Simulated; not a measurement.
# C8Cu4Rb, r2SCAN: a self-consistent calculation at fixed positions

Program: an electronic-structure code (development build), plane waves with its own PAW datasets. The system is an isolated atom, molecule or cluster in a periodic box.

## Input

Lengths are in Å, energies in eV and positions fractional. Keys for the starting density, mixing and convergence are left out.

```yaml
crystal:
  lattice:
    - [10.342554, 0.0, 0.0]
    - [0.0, 24.605092, 0.0]
    - [0.0, 0.0, 12.292585]
  atoms:
    - { symbol: C, position: [0.42459686, 0.463441562, 0.481219062] }
    - { symbol: C, position: [0.417836421, 0.418552773, 0.497217108] }
    - { symbol: Cu, position: [0.431676875, 0.534548937, 0.452491113] }
    - { symbol: Cu, position: [0.409376023, 0.349093481, 0.528203669] }
    - { symbol: C, position: [0.44447637, 0.605277565, 0.424309227] }
    - { symbol: C, position: [0.449079126, 0.651079852, 0.403940543] }
    - { symbol: C, position: [0.401874635, 0.279540508, 0.556442869] }
    - { symbol: C, position: [0.397495361, 0.231883776, 0.57510594] }
    - { symbol: Cu, position: [0.389010185, 0.163517326, 0.60445326] }
    - { symbol: Cu, position: [0.457587991, 0.722590232, 0.376964183] }
    - { symbol: C, position: [0.465770606, 0.791883164, 0.350229938] }
    - { symbol: C, position: [0.472124138, 0.836482674, 0.327299649] }
    - { symbol: Rb, position: [0.610989815, 0.457738646, 0.672700351] }
kpoints:
  mp_grid: { grid: [1, 1, 1], shift: [0.0, 0.0, 0.0] }
magnetization:
  spin_polarized: false
scf:
  occupations: { method: gaussian, width: 0.0133 }
  lower_state_search: "off"
hamiltonian:
  pseudopotentials: { kind: paw }
  xc: r2scan
total_charge: 1
basis:
  ecutwfc: 500
```

## Result

- Free energy: -31786.1261 eV per cell, -2445.0866 eV per atom (its zero depends on the PAW datasets)
- Energy extrapolated to zero smearing: -31786.1178 eV per cell
- Valence electrons: 116
- k-points at the start of the run: 1
- Spin: not polarised

Electrons near each atom are the smooth valence density's integral over a sphere (radii in Å: C 1.06, Cu 1.40, Rb 1.40). The spheres may overlap, only waves up to 11 Å⁻¹ are summed, and the values aren't ionic charges.

| Atom | Electrons |
|---|---|
| C 1 | 4.69 |
| C 2 | 4.72 |
| Cu 3 | 19.07 |
| Cu 4 | 19.20 |
| C 5 | 4.55 |
| C 6 | 4.53 |
| C 7 | 4.49 |
| C 8 | 4.48 |
| Cu 9 | 18.47 |
| Cu 10 | 19.04 |
| C 11 | 4.66 |
| C 12 | 4.20 |
| Rb 13 | 7.44 |

Long-wave Fourier components of the smooth valence density, as its integral over the cell times exp(-iG·r), in electrons:

| h k l | d, Å | Re | Im |
|---|---|---|---|
| 0 1 0 | 24.605 | -41.1 | -8.71 |
| 0 2 0 | 12.303 | -15.7 | -4.92 |
| 0 0 1 | 12.293 | -93.4 | -5.01 |
| 0 1 1 | 10.997 | 76.4 | 18.0 |
| 0 1 -1 | 10.997 | -2.72 | 7.61 |
| 1 0 0 | 10.343 | -97.8 | -41.4 |
| 1 1 0 | 9.534 | 22.5 | 9.78 |
| 1 -1 0 | 9.534 | 48.5 | 6.41 |
| 0 2 1 | 8.696 | 7.56 | 11.2 |
| 0 2 -1 | 8.696 | 12.3 | -4.12 |
| 0 3 0 | 8.202 | -14.9 | -13.4 |
| 1 2 0 | 7.917 | 7.25 | 17.4 |
| 1 -2 0 | 7.917 | 20.7 | 8.58 |
| 1 0 1 | 7.914 | 76.9 | 46.2 |

This state isn't known to be the ground state.
